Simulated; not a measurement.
# V2F4, PBEsol +U: a self-consistent calculation at fixed positions

Program: an electronic-structure code (development build), plane waves with its own PAW datasets. The cell is a known structure type with other elements put in, at an estimated volume. It was generated, and needn't be a real material.

## Input

Lengths are in Å, energies in eV and positions fractional. Keys for the starting density, mixing and convergence are left out.

```yaml
crystal:
  lattice:
    - [4.91237785, 0.0, 0.0]
    - [0.0, 4.91237785, 0.0]
    - [0.0, 0.0, 3.22915982]
  atoms:
    - { symbol: V, position: [0.0, 0.0, 0.0], spin: 3.0 }
    - { symbol: V, position: [0.5, 0.5, 0.5], spin: 3.0 }
    - { symbol: F, position: [0.304, 0.304, 0.0] }
    - { symbol: F, position: [0.696, 0.696, 0.0] }
    - { symbol: F, position: [0.804, 0.196, 0.5] }
    - { symbol: F, position: [0.196, 0.804, 0.5] }
kpoints:
  mp_grid: { grid: [4, 4, 6], shift: [0.0, 0.0, 0.5] }
magnetization:
  spin_polarized: true
scf:
  occupations: { method: fermi_dirac, width: 0.014 }
hamiltonian:
  pseudopotentials: { kind: paw }
  xc: pbesol
  hubbard:
    projectors: all-electron-ortho-atomic
    sites: [{ species: V, l: d, u_eff: 5.63 }]
basis:
  ecutwfc: 420
```

## Result

- Free energy: -8972.6299 eV per cell, -1495.4383 eV per atom (its zero depends on the PAW datasets)
- Energy extrapolated to zero smearing: -8972.6299 eV per cell
- Valence electrons: 54
- k-points at the start of the run: 18
- Spin: collinear
- Total spin moment of the cell: about 6.0 μB

Electrons near each atom are the smooth valence density's integral over a sphere (radii in Å: V 1.40, F 0.96). The spheres may overlap, only waves up to 11 Å⁻¹ are summed, and the values aren't ionic charges. The spin moments are the program's own, from other spheres that don't overlap.

| Atom | Electrons | Spin moment, μB |
|---|---|---|
| V 1 | 12.09 | 2.30 |
| V 2 | 12.09 | 2.30 |
| F 3 | 6.74 | 0.01 |
| F 4 | 6.74 | 0.01 |
| F 5 | 6.74 | 0.01 |
| F 6 | 6.74 | 0.01 |

Long-wave Fourier components of the smooth valence density, as its integral over the cell times exp(-iG·r), in electrons:

| h k l | d, Å | Re | Im |
|---|---|---|---|
| 1 1 0 | 3.474 | 20.7 | 0.00 |
| 1 -1 0 | 3.474 | 20.7 | 0.00 |
| 0 1 1 | 2.698 | 8.62 | 0.00 |
| 0 1 -1 | 2.698 | 8.62 | 0.00 |
| 1 0 1 | 2.698 | 8.62 | 0.00 |
| 1 0 -1 | 2.698 | 8.62 | 0.00 |
| 0 2 0 | 2.456 | -0.60 | 0.00 |
| 2 0 0 | 2.456 | -0.60 | 0.00 |
| 1 1 1 | 2.365 | -16.6 | 0.00 |
| 1 1 -1 | 2.365 | -16.6 | 0.00 |
| 1 -1 1 | 2.365 | 16.6 | 0.00 |
| 1 -1 -1 | 2.365 | 16.6 | 0.00 |
| 1 2 0 | 2.197 | 10.4 | 0.00 |
| 1 -2 0 | 2.197 | -10.4 | 0.00 |

This state isn't known to be the ground state.
